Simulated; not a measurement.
# Bi3AsSe3, r2SCAN: a self-consistent calculation at fixed positions

Program: an electronic-structure code (development build), plane waves with its own PAW datasets. The cell is a known structure type with other elements put in, at an estimated volume. It was generated, and needn't be a real material.

## Input

Lengths are in Å, energies in eV and positions fractional. Keys for the starting density, mixing and convergence are left out.

```yaml
crystal:
  lattice:
    - [6.303042, 0.0, 0.0]
    - [-1.723601, 6.062796, 0.0]
    - [-1.723601, -2.281906, 5.616978]
  atoms:
    - { symbol: Bi, position: [0.9957, 0.9957, 0.6088] }
    - { symbol: Bi, position: [0.6088, 0.9957, 0.9957] }
    - { symbol: Bi, position: [0.9957, 0.6088, 0.9957] }
    - { symbol: As, position: [0.4458, 0.4458, 0.4458] }
    - { symbol: Se, position: [0.431, 0.431, 0.067] }
    - { symbol: Se, position: [0.067, 0.431, 0.431] }
    - { symbol: Se, position: [0.431, 0.067, 0.431] }
kpoints:
  mp_grid: { grid: [3, 3, 3], shift: [0.5, 0.5, 0.5] }
magnetization:
  spin_polarized: false
scf:
  occupations: { method: fermi_dirac }
  lower_state_search: "off"
hamiltonian:
  pseudopotentials: { kind: paw }
  xc: r2scan
basis:
  ecutwfc: 500
```

## Result

- Free energy: -58530.3571 eV per cell, -8361.4796 eV per atom (its zero depends on the PAW datasets)
- Energy extrapolated to zero smearing: -58530.2673 eV per cell
- Valence electrons: 108
- k-points at the start of the run: 6
- Spin: not polarised

Electrons near each atom are the smooth valence density's integral over a sphere (radii in Å: Bi 1.40, As 1.40, Se 1.40). The spheres may overlap, only waves up to 11 Å⁻¹ are summed, and the values aren't ionic charges.

| Atom | Electrons |
|---|---|
| Bi 1 | 12.60 |
| Bi 2 | 12.60 |
| Bi 3 | 12.60 |
| As 4 | 14.16 |
| Se 5 | 14.96 |
| Se 6 | 14.96 |
| Se 7 | 14.96 |

Long-wave Fourier components of the smooth valence density, as its integral over the cell times exp(-iG·r), in electrons:

| h k l | d, Å | Re | Im |
|---|---|---|---|
| 0 1 0 | 5.617 | -10.2 | -13.7 |
| 0 0 1 | 5.617 | -10.2 | -13.7 |
| 1 0 0 | 5.617 | -10.2 | -13.7 |
| 0 1 -1 | 5.029 | 2.43 | 0.00 |
| 1 0 -1 | 5.029 | 2.43 | 0.00 |
| 1 -1 0 | 5.029 | 2.43 | 0.00 |
| 1 1 -1 | 3.747 | -6.71 | 3.63 |
| 1 -1 -1 | 3.747 | -6.71 | -3.63 |
| 1 -1 1 | 3.747 | -6.71 | 3.63 |
| 0 1 1 | 3.385 | -12.6 | 26.6 |
| 1 0 1 | 3.385 | -12.6 | 26.6 |
| 1 1 0 | 3.385 | -12.6 | 26.6 |
| 1 -2 0 | 3.005 | -16.1 | -0.33 |
| 0 1 -2 | 3.005 | -16.1 | -0.33 |

This state isn't known to be the ground state.
